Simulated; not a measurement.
# Se15Sn4Cd4Cu8, a composed functional: a self-consistent calculation at fixed positions

Program: an electronic-structure code (development build), plane waves with its own PAW datasets. The cell is a crystal's, with a point defect. It was generated, and needn't be a real material.

## Input

Lengths are in Å, energies in eV and positions fractional. Keys for the starting density, mixing and convergence are left out.

```yaml
crystal:
  lattice:
    - [2.900121, 8.722054, 5.731987]
    - [8.889341, -2.92403, 5.660911]
    - [2.957406, 2.858184, -5.685836]
  atoms:
    - { symbol: Se, position: [0.202923, 0.098952, 0.035417] }
    - { symbol: Se, position: [0.208075, 0.597211, 0.529856] }
    - { symbol: Se, position: [0.699517, 0.35298, 0.777094] }
    - { symbol: Se, position: [0.706506, 0.851469, 0.2671] }
    - { symbol: Se, position: [0.301739, 0.412316, 0.981837] }
    - { symbol: Se, position: [0.302554, 0.918463, 0.493303] }
    - { symbol: Se, position: [0.809198, 0.15952, 0.239105] }
    - { symbol: Se, position: [0.794202, 0.669814, 0.741087] }
    - { symbol: Se, position: [0.434643, 0.223262, 0.379914] }
    - { symbol: Se, position: [0.447427, 0.713725, 0.881815] }
    - { symbol: Se, position: [0.934663, 0.978054, 0.628564] }
    - { symbol: Se, position: [0.05861, 0.273771, 0.595404] }
    - { symbol: Se, position: [0.062785, 0.761469, 0.104122] }
    - { symbol: Se, position: [0.560807, 0.016033, 0.855562] }
    - { symbol: Se, position: [0.560976, 0.517072, 0.366822] }
    - { symbol: Sn, position: [0.249937, 0.117808, 0.35796] }
    - { symbol: Sn, position: [0.250374, 0.622277, 0.879048] }
    - { symbol: Sn, position: [0.737577, 0.387428, 0.135232] }
    - { symbol: Sn, position: [0.757069, 0.874165, 0.624428] }
    - { symbol: Cd, position: [0.001324, 0.00537, 0.012357] }
    - { symbol: Cd, position: [0.010096, 0.497597, 0.502649] }
    - { symbol: Cd, position: [0.500105, 0.252344, 0.751861] }
    - { symbol: Cd, position: [0.512752, 0.74317, 0.232443] }
    - { symbol: Cu, position: [0.366527, 0.436854, 0.306811] }
    - { symbol: Cu, position: [0.375412, 0.94065, 0.80913] }
    - { symbol: Cu, position: [0.868949, 0.185298, 0.570074] }
    - { symbol: Cu, position: [0.87246, 0.687709, 0.063851] }
    - { symbol: Cu, position: [0.126187, 0.312607, 0.927091] }
    - { symbol: Cu, position: [0.124663, 0.809521, 0.439849] }
    - { symbol: Cu, position: [0.621688, 0.05654, 0.186066] }
    - { symbol: Cu, position: [0.615378, 0.566141, 0.680973] }
kpoints:
  mp_grid: { grid: [2, 2, 3], shift: [0.5, 0.0, 0.5] }
magnetization:
  spin_polarized: false
scf:
  occupations: { method: gaussian, width: 0.078 }
  lower_state_search: "off"
hamiltonian:
  pseudopotentials: { kind: paw }
  xc: { exchange: pbe, correlation: pbe }
basis:
  ecutwfc: 420
```

## Result

- Free energy: -192159.4889 eV per cell, -6198.6932 eV per atom (its zero depends on the PAW datasets)
- Energy extrapolated to zero smearing: -192159.4889 eV per cell
- Valence electrons: 528
- k-points at the start of the run: 6
- Spin: not polarised

Electrons near each atom are the smooth valence density's integral over a sphere (radii in Å: Se 1.40, Sn 1.40, Cd 1.40, Cu 1.40). The spheres may overlap, only waves up to 11 Å⁻¹ are summed, and the values aren't ionic charges.

| Atom | Electrons |
|---|---|
| Se 1 | 15.26 |
| Se 2 | 15.17 |
| Se 3 | 15.12 |
| Se 4 | 15.15 |
| Se 5 | 15.19 |
| Se 6 | 15.11 |
| Se 7 | 15.11 |
| Se 8 | 15.12 |
| Se 9 | 15.11 |
| Se 10 | 15.15 |
| Se 11 | 15.16 |
| Se 12 | 15.09 |
| Se 13 | 15.11 |
| Se 14 | 15.11 |
| Se 15 | 15.22 |
| Sn 16 | 12.45 |
| Sn 17 | 12.40 |
| Sn 18 | 12.31 |
| Sn 19 | 12.37 |
| Cd 20 | 18.69 |
| Cd 21 | 18.64 |
| Cd 22 | 18.69 |
| Cd 23 | 18.71 |
| Cu 24 | 18.62 |
| Cu 25 | 18.58 |
| Cu 26 | 18.65 |
| Cu 27 | 18.43 |
| Cu 28 | 18.34 |
| Cu 29 | 18.47 |
| Cu 30 | 18.54 |
| Cu 31 | 18.70 |

Long-wave Fourier components of the smooth valence density, as its integral over the cell times exp(-iG·r), in electrons:

| h k l | d, Å | Re | Im |
|---|---|---|---|
| 1 0 0 | 10.387 | -16.7 | -5.98 |
| 0 1 0 | 10.306 | 13.0 | 3.04 |
| 1 1 0 | 8.643 | 10.5 | 9.49 |
| 0 0 1 | 6.880 | -8.27 | 9.85 |
| 1 -1 0 | 6.458 | 21.8 | 7.94 |
| 0 1 -1 | 6.325 | 7.93 | 17.7 |
| 1 0 1 | 5.922 | -16.0 | 3.20 |
| 1 1 -1 | 5.694 | -58.3 | 9.94 |
| 1 0 -1 | 5.566 | -8.03 | -8.44 |
| 2 1 0 | 5.278 | 11.4 | 17.3 |
| 0 1 1 | 5.264 | 24.2 | -6.50 |
| 1 2 0 | 5.246 | -0.47 | -15.4 |
| 2 0 0 | 5.194 | 1.96 | -11.9 |
| 0 2 0 | 5.153 | -6.78 | -8.55 |

This state isn't known to be the ground state.
